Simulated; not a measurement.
# Cu2ZnSnS4, PBE +U with spin-orbit coupling: a self-consistent calculation at fixed positions

Program: an electronic-structure code (development build), plane waves with its own PAW datasets. The cell matches entry 4328658 of the Crystallography Open Database, at 0.997 times its volume per atom.

## Input

Lengths are in Å, energies in eV and positions fractional. Keys for the starting density, mixing and convergence are left out.

```yaml
crystal:
  lattice:
    - [-2.71415678, 2.71415678, 5.41892375]
    - [2.71415678, -2.71415678, 5.41892375]
    - [2.71415678, 2.71415678, -5.41892375]
  atoms:
    - { symbol: Cu, position: [0.0, 0.0, 0.0], spin: 1, spin_axis: [0.40872, 0.40872, -0.81602] }
    - { symbol: Cu, position: [0.75, 0.25, 0.5], spin: 1, spin_axis: [0.40872, 0.40872, -0.81602] }
    - { symbol: Zn, position: [0.25, 0.75, 0.5] }
    - { symbol: Sn, position: [0.5, 0.5, 0.0] }
    - { symbol: S, position: [0.37161, 0.88441, 0.9996] }
    - { symbol: S, position: [0.11559, 0.11519, 0.4872] }
    - { symbol: S, position: [0.88481, 0.37201, 0.0004] }
    - { symbol: S, position: [0.62799, 0.62839, 0.5128] }
kpoints:
  mp_grid: { grid: [4, 4, 5], shift: [0.5, 0.5, 0.0] }
magnetization:
  noncollinear: true
  spin_orbit: true
scf:
  occupations: { method: fermi_dirac, width: 0.0652 }
hamiltonian:
  pseudopotentials: { kind: paw_fr }
  xc: pbe
  hubbard:
    projectors: all-electron-ortho-atomic
    sites: [{ species: Cu, l: d, u_eff: 2.18 }]
basis:
  ecutwfc: 420
```

## Result

- Free energy: -26208.0499 eV per cell, -3276.0062 eV per atom (its zero depends on the PAW datasets)
- Energy extrapolated to zero smearing: -26208.0499 eV per cell
- Valence electrons: 88
- k-points at the start of the run: 80
- Spin: spinor wavefunctions, with every site's spin moment under 0.01 μB

Electrons near each atom are the smooth valence density's integral over a sphere (radii in Å: Cu 1.40, Zn 1.40, Sn 1.40, S 1.32). The spheres may overlap, only waves up to 11 Å⁻¹ are summed, and the values aren't ionic charges.

| Atom | Electrons |
|---|---|
| Cu 1 | 18.68 |
| Cu 2 | 18.71 |
| Zn 3 | 11.50 |
| Sn 4 | 12.39 |
| S 5 | 5.46 |
| S 6 | 5.46 |
| S 7 | 5.46 |
| S 8 | 5.46 |

Eigenvalues of the Hubbard occupation matrices (spin and orbital together):

- Cu 1 3d: 0.98 0.98 0.98 0.98 0.98 0.98 0.98 0.98 0.99 0.99
- Cu 2 3d: 0.98 0.98 0.98 0.98 0.98 0.98 0.99 0.99 0.99 0.99

Long-wave Fourier components of the smooth valence density, as its integral over the cell times exp(-iG·r), in electrons:

| h k l | d, Å | Re | Im |
|---|---|---|---|
| 1 1 -1 | 5.419 | 0.14 | 0.00 |
| 0 1 0 | 4.854 | 6.60 | -6.78 |
| 0 1 -1 | 4.854 | 6.60 | 6.78 |
| 1 0 0 | 4.854 | 6.60 | 6.78 |
| 1 0 -1 | 4.854 | 6.60 | -6.78 |
| 0 0 1 | 3.838 | 0.18 | 0.00 |
| 1 -1 0 | 3.838 | 0.18 | 0.00 |
| 0 2 -1 | 3.132 | 46.7 | 11.3 |
| 1 1 0 | 3.132 | 46.7 | -11.3 |
| 1 1 -2 | 3.132 | 46.7 | -11.3 |
| 2 0 -1 | 3.132 | 46.7 | 11.3 |
| 1 2 -2 | 3.007 | 6.28 | -6.23 |
| 1 2 -1 | 3.007 | 6.28 | 6.23 |
| 2 1 -2 | 3.007 | 6.28 | 6.23 |

This state isn't known to be the ground state.
